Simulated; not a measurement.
# Ru3LuB2, PBE: a self-consistent calculation at fixed positions

Program: an electronic-structure code (development build), plane waves with its own PAW datasets. The cell is a slab in vacuum. It was generated, and needn't be a real material.

## Input

Lengths are in Å, energies in eV and positions fractional. Keys for the starting density, mixing and convergence are left out.

```yaml
crystal:
  lattice:
    - [5.42403, 0.0, 0.0]
    - [2.832009, -4.776129, 0.0]
    - [0.0, 0.0, 18.85416211]
  atoms:
    - { symbol: Ru, position: [0.476636, 0.503202, 0.46160377] }
    - { symbol: Ru, position: [0.002039, 0.525627, 0.45082884] }
    - { symbol: Ru, position: [0.477131, 0.003884, 0.46334171] }
    - { symbol: Lu, position: [0.007168, 0.999156, 0.53467552] }
    - { symbol: B, position: [0.311666, 0.330439, 0.54170292] }
    - { symbol: B, position: [0.677672, 0.695607, 0.54917116] }
kpoints:
  mp_grid: { grid: [4, 4, 1], shift: [0.0, 0.5, 0.0] }
magnetization:
  spin_polarized: false
scf:
  occupations: { method: fermi_dirac }
  lower_state_search: "off"
hamiltonian:
  pseudopotentials: { kind: paw }
  xc: pbe
efield:
  axis: 3
  dipole_correction: true
  amplitude: 0.122
basis:
  ecutwfc: 420
```

## Result

- Free energy: -32673.0985 eV per cell, -5445.5164 eV per atom (its zero depends on the PAW datasets)
- Energy extrapolated to zero smearing: -32672.9452 eV per cell
- Valence electrons: 79
- k-points at the start of the run: 8
- Spin: not polarised

Electrons near each atom are the smooth valence density's integral over a sphere (radii in Å: Ru 1.40, Lu 1.40, B 1.15). The spheres may overlap, only waves up to 11 Å⁻¹ are summed, and the values aren't ionic charges.

| Atom | Electrons |
|---|---|
| Ru 1 | 15.04 |
| Ru 2 | 15.03 |
| Ru 3 | 15.15 |
| Lu 4 | 22.70 |
| B 5 | 2.55 |
| B 6 | 2.35 |

Long-wave Fourier components of the smooth valence density, as its integral over the cell times exp(-iG·r), in electrons:

| h k l | d, Å | Re | Im |
|---|---|---|---|
| 0 0 1 | 18.854 | -75.4 | -5.24 |
| 0 0 2 | 9.427 | 65.4 | 9.54 |
| 0 0 3 | 6.285 | -51.1 | -12.2 |
| 0 1 0 | 4.776 | 6.28 | 2.29 |
| 1 1 0 | 4.767 | 5.17 | 1.65 |
| 0 0 4 | 4.713 | 34.9 | 13.0 |
| 1 0 0 | 4.665 | 6.35 | -4.88 |
| 0 1 1 | 4.630 | -6.10 | 5.63 |
| 0 1 -1 | 4.630 | -6.97 | -9.88 |
| 1 1 1 | 4.622 | -4.49 | 5.60 |
| 1 1 -1 | 4.622 | -6.35 | -8.70 |
| 1 0 1 | 4.529 | -6.86 | 10.5 |
| 1 0 -1 | 4.529 | -5.28 | -1.06 |
| 0 1 2 | 4.261 | 6.34 | -12.9 |

This state isn't known to be the ground state.
